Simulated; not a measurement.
# P4S4Hg6, r2SCAN: a self-consistent calculation at fixed positions

Program: an electronic-structure code (development build), plane waves with its own PAW datasets. The cell is a known structure type with other elements put in, at an estimated volume. It was generated, and needn't be a real material.

## Input

Lengths are in Å, energies in eV and positions fractional. Keys for the starting density, mixing and convergence are left out.

```yaml
crystal:
  lattice:
    - [-4.177175, 4.177175, 4.177175]
    - [4.177175, -4.177175, 4.177175]
    - [4.177175, 4.177175, -4.177175]
  atoms:
    - { symbol: P, position: [0.08, 0.08, 0.08] }
    - { symbol: P, position: [0.5, 0.0, 0.42] }
    - { symbol: P, position: [0.42, 0.5, 0.0] }
    - { symbol: P, position: [0.0, 0.42, 0.5] }
    - { symbol: S, position: [0.576, 0.576, 0.576] }
    - { symbol: S, position: [0.5, 0.0, 0.924] }
    - { symbol: S, position: [0.924, 0.5, 0.0] }
    - { symbol: S, position: [0.0, 0.924, 0.5] }
    - { symbol: Hg, position: [0.25, 0.578, 0.328] }
    - { symbol: Hg, position: [0.75, 0.922, 0.172] }
    - { symbol: Hg, position: [0.328, 0.25, 0.578] }
    - { symbol: Hg, position: [0.172, 0.75, 0.922] }
    - { symbol: Hg, position: [0.578, 0.328, 0.25] }
    - { symbol: Hg, position: [0.922, 0.172, 0.75] }
kpoints:
  mp_grid: { grid: [3, 3, 3], shift: [0.0, 0.0, 0.0] }
magnetization:
  spin_polarized: false
scf:
  occupations: { method: fermi_dirac }
  lower_state_search: "off"
hamiltonian:
  pseudopotentials: { kind: paw }
  xc: r2scan
basis:
  ecutwfc: 500
```

## Result

- Free energy: -89618.9874 eV per cell, -6401.3562 eV per atom (its zero depends on the PAW datasets)
- Energy extrapolated to zero smearing: -89618.8367 eV per cell
- Valence electrons: 164
- k-points at the start of the run: 4
- Spin: not polarised

Electrons near each atom are the smooth valence density's integral over a sphere (radii in Å: P 1.39, S 1.32, Hg 1.40). The spheres may overlap, only waves up to 11 Å⁻¹ are summed, and the values aren't ionic charges.

| Atom | Electrons |
|---|---|
| P 1 | 4.22 |
| P 2 | 4.22 |
| P 3 | 4.22 |
| P 4 | 4.22 |
| S 5 | 5.33 |
| S 6 | 5.33 |
| S 7 | 5.33 |
| S 8 | 5.33 |
| Hg 9 | 18.69 |
| Hg 10 | 18.69 |
| Hg 11 | 18.69 |
| Hg 12 | 18.69 |
| Hg 13 | 18.69 |
| Hg 14 | 18.69 |

Long-wave Fourier components of the smooth valence density, as its integral over the cell times exp(-iG·r), in electrons:

| h k l | d, Å | Re | Im |
|---|---|---|---|
| 0 0 1 | 5.907 | 0.00 | -13.6 |
| 0 1 0 | 5.907 | 0.00 | -13.6 |
| 0 1 -1 | 5.907 | 0.00 | 13.6 |
| 1 0 0 | 5.907 | 0.00 | -13.6 |
| 1 0 -1 | 5.907 | 0.00 | -13.6 |
| 1 -1 0 | 5.907 | 0.00 | 13.6 |
| 1 1 -1 | 4.177 | -20.7 | 0.00 |
| 1 -1 1 | 4.177 | -20.7 | 0.00 |
| 1 -1 -1 | 4.177 | -20.7 | 0.00 |
| 0 2 -1 | 3.411 | -20.4 | 32.7 |
| 1 1 0 | 3.411 | 20.4 | 32.7 |
| 1 1 -2 | 3.411 | -20.4 | -32.7 |
| 2 0 -1 | 3.411 | 20.4 | -32.7 |
| 2 -1 0 | 3.411 | -20.4 | 32.7 |

This state isn't known to be the ground state.
